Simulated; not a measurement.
# SrSnHRu, r2SCAN +U: a self-consistent calculation at fixed positions

Program: an electronic-structure code (development build), plane waves with its own PAW datasets. The cell is a known structure type with other elements put in, then strained and with its atoms displaced. It was generated, and needn't be a real material.

## Input

Lengths are in Å, energies in eV and positions fractional. Keys for the starting density, mixing and convergence are left out.

```yaml
crystal:
  lattice:
    - [4.367238, 0.00412, -0.02054]
    - [-2.180051, 3.815716, 0.020018]
    - [-0.023785, 0.013035, 5.050533]
  atoms:
    - { symbol: Sr, position: [0.991317, 0.992883, 0.003871] }
    - { symbol: Sn, position: [0.325787, 0.657016, 0.450979] }
    - { symbol: H, position: [0.667372, 0.330421, 0.929026] }
    - { symbol: Ru, position: [0.67147, 0.33405, 0.610967] }
kpoints:
  mp_grid: { grid: [5, 5, 4], shift: [0.0, 0.5, 0.5] }
magnetization:
  spin_polarized: false
scf:
  occupations: { method: fermi_dirac }
  lower_state_search: "off"
hamiltonian:
  pseudopotentials: { kind: paw }
  xc: r2scan
  hubbard:
    projectors: all-electron-ortho-atomic
    sites: [{ species: Ru, l: d, u: 2.12, j: 0.96 }]
basis:
  ecutwfc: 500
```

## Result

- Free energy: -15500.4885 eV per cell, -3875.1221 eV per atom (its zero depends on the PAW datasets)
- Energy extrapolated to zero smearing: -15500.4603 eV per cell
- Valence electrons: 41
- k-points at the start of the run: 50
- Spin: not polarised

Electrons near each atom are the smooth valence density's integral over a sphere (radii in Å: Sr 1.40, Sn 1.40, H 0.66, Ru 1.40). The spheres may overlap, only waves up to 11 Å⁻¹ are summed, and the values aren't ionic charges.

| Atom | Electrons |
|---|---|
| Sr 1 | 8.03 |
| Sn 2 | 12.40 |
| H 3 | 0.74 |
| Ru 4 | 15.29 |

Eigenvalues of the Hubbard occupation matrices (for one spin):

- Ru 4 4d: 0.60 0.76 0.77 0.88 0.89

Long-wave Fourier components of the smooth valence density, as its integral over the cell times exp(-iG·r), in electrons:

| h k l | d, Å | Re | Im |
|---|---|---|---|
| 0 0 1 | 5.050 | -13.0 | 5.41 |
| 0 1 0 | 3.818 | -5.78 | -2.36 |
| 1 0 0 | 3.794 | -4.51 | 2.61 |
| 1 -1 0 | 3.788 | -5.38 | -2.04 |
| 0 1 1 | 3.053 | 20.4 | -2.54 |
| 1 -1 -1 | 3.046 | 4.22 | 1.40 |
| 1 0 -1 | 3.042 | 19.6 | 3.33 |
| 0 1 -1 | 3.038 | 4.61 | 1.63 |
| 1 0 1 | 3.025 | 3.38 | -0.92 |
| 1 -1 1 | 3.015 | 19.8 | -3.32 |
| 0 0 2 | 2.525 | 11.0 | -3.62 |
| 1 1 0 | 2.201 | 15.9 | 0.70 |
| 1 -2 0 | 2.197 | 15.9 | -0.70 |
| 2 -1 0 | 2.183 | 15.7 | 0.00 |

This state isn't known to be the ground state.
